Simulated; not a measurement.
# S8Ge2Hg2Cu4, PBE: a self-consistent calculation at fixed positions

Program: an electronic-structure code (development build), plane waves with its own PAW datasets. The cell is a slab in vacuum. It was generated, and needn't be a real material.

## Input

Lengths are in Å, energies in eV and positions fractional. Keys for the starting density, mixing and convergence are left out.

```yaml
crystal:
  lattice:
    - [7.649179, 0.0, 0.0]
    - [0.018938, -6.373808, 0.0]
    - [0.0, 0.0, 17.741294]
  atoms:
    - { symbol: S, position: [0.170173, 0.867697, 0.070108] }
    - { symbol: S, position: [0.685537, 0.255072, 0.255696] }
    - { symbol: S, position: [0.408437, 0.422611, 0.067922] }
    - { symbol: S, position: [0.914375, 0.779728, 0.237906] }
    - { symbol: S, position: [0.694943, 0.848336, 0.050635] }
    - { symbol: S, position: [0.162478, 0.211121, 0.243634] }
    - { symbol: S, position: [0.943657, 0.393217, 0.068531] }
    - { symbol: S, position: [0.446521, 0.743526, 0.245353] }
    - { symbol: Ge, position: [0.177975, 0.239271, 0.118061] }
    - { symbol: Ge, position: [0.682463, 0.561601, 0.283445] }
    - { symbol: Hg, position: [0.687508, 0.215701, 0.109856] }
    - { symbol: Hg, position: [0.157228, 0.580238, 0.289831] }
    - { symbol: Cu, position: [0.417595, 0.719618, 0.119317] }
    - { symbol: Cu, position: [0.905293, 0.113645, 0.29503] }
    - { symbol: Cu, position: [0.911924, 0.725382, 0.108331] }
    - { symbol: Cu, position: [0.408103, 0.100977, 0.285649] }
kpoints:
  mp_grid: { grid: [3, 3, 1], shift: [0.0, 0.5, 0.0] }
magnetization:
  spin_polarized: false
scf:
  occupations: { method: fermi_dirac }
  lower_state_search: "off"
hamiltonian:
  pseudopotentials: { kind: paw }
  xc: pbe
basis:
  ecutwfc: 420
```

## Result

- Free energy: -69933.2559 eV per cell, -4370.8285 eV per atom (its zero depends on the PAW datasets)
- Energy extrapolated to zero smearing: -69933.1346 eV per cell
- Valence electrons: 192
- k-points at the start of the run: 5
- Spin: not polarised

Electrons near each atom are the smooth valence density's integral over a sphere (radii in Å: S 1.32, Ge 1.40, Hg 1.40, Cu 1.40). The spheres may overlap, only waves up to 11 Å⁻¹ are summed, and the values aren't ionic charges.

| Atom | Electrons |
|---|---|
| S 1 | 5.24 |
| S 2 | 5.83 |
| S 3 | 5.40 |
| S 4 | 5.38 |
| S 5 | 5.31 |
| S 6 | 5.59 |
| S 7 | 5.45 |
| S 8 | 5.44 |
| Ge 9 | 13.12 |
| Ge 10 | 13.30 |
| Hg 11 | 18.65 |
| Hg 12 | 18.63 |
| Cu 13 | 18.84 |
| Cu 14 | 18.82 |
| Cu 15 | 18.98 |
| Cu 16 | 18.55 |

Long-wave Fourier components of the smooth valence density, as its integral over the cell times exp(-iG·r), in electrons:

| h k l | d, Å | Re | Im |
|---|---|---|---|
| 0 0 1 | 17.741 | 58.9 | -148 |
| 0 0 2 | 8.871 | -57.3 | -52.5 |
| 1 0 0 | 7.649 | 4.33 | 3.31 |
| 1 0 1 | 7.024 | -1.38 | 1.94 |
| 1 0 -1 | 7.024 | -1.65 | 8.66 |
| 0 1 0 | 6.374 | -1.21 | -1.19 |
| 0 1 1 | 5.998 | -7.46 | 8.95 |
| 0 1 -1 | 5.998 | 1.10 | 9.06 |
| 0 0 3 | 5.914 | 13.6 | -4.95 |
| 1 0 2 | 5.793 | 3.38 | 9.07 |
| 1 0 -2 | 5.793 | -5.88 | 1.53 |
| 0 1 2 | 5.176 | 9.19 | 14.2 |
| 0 1 -2 | 5.176 | -14.8 | 5.55 |
| 1 1 0 | 4.904 | 3.32 | 5.84 |

This state isn't known to be the ground state.
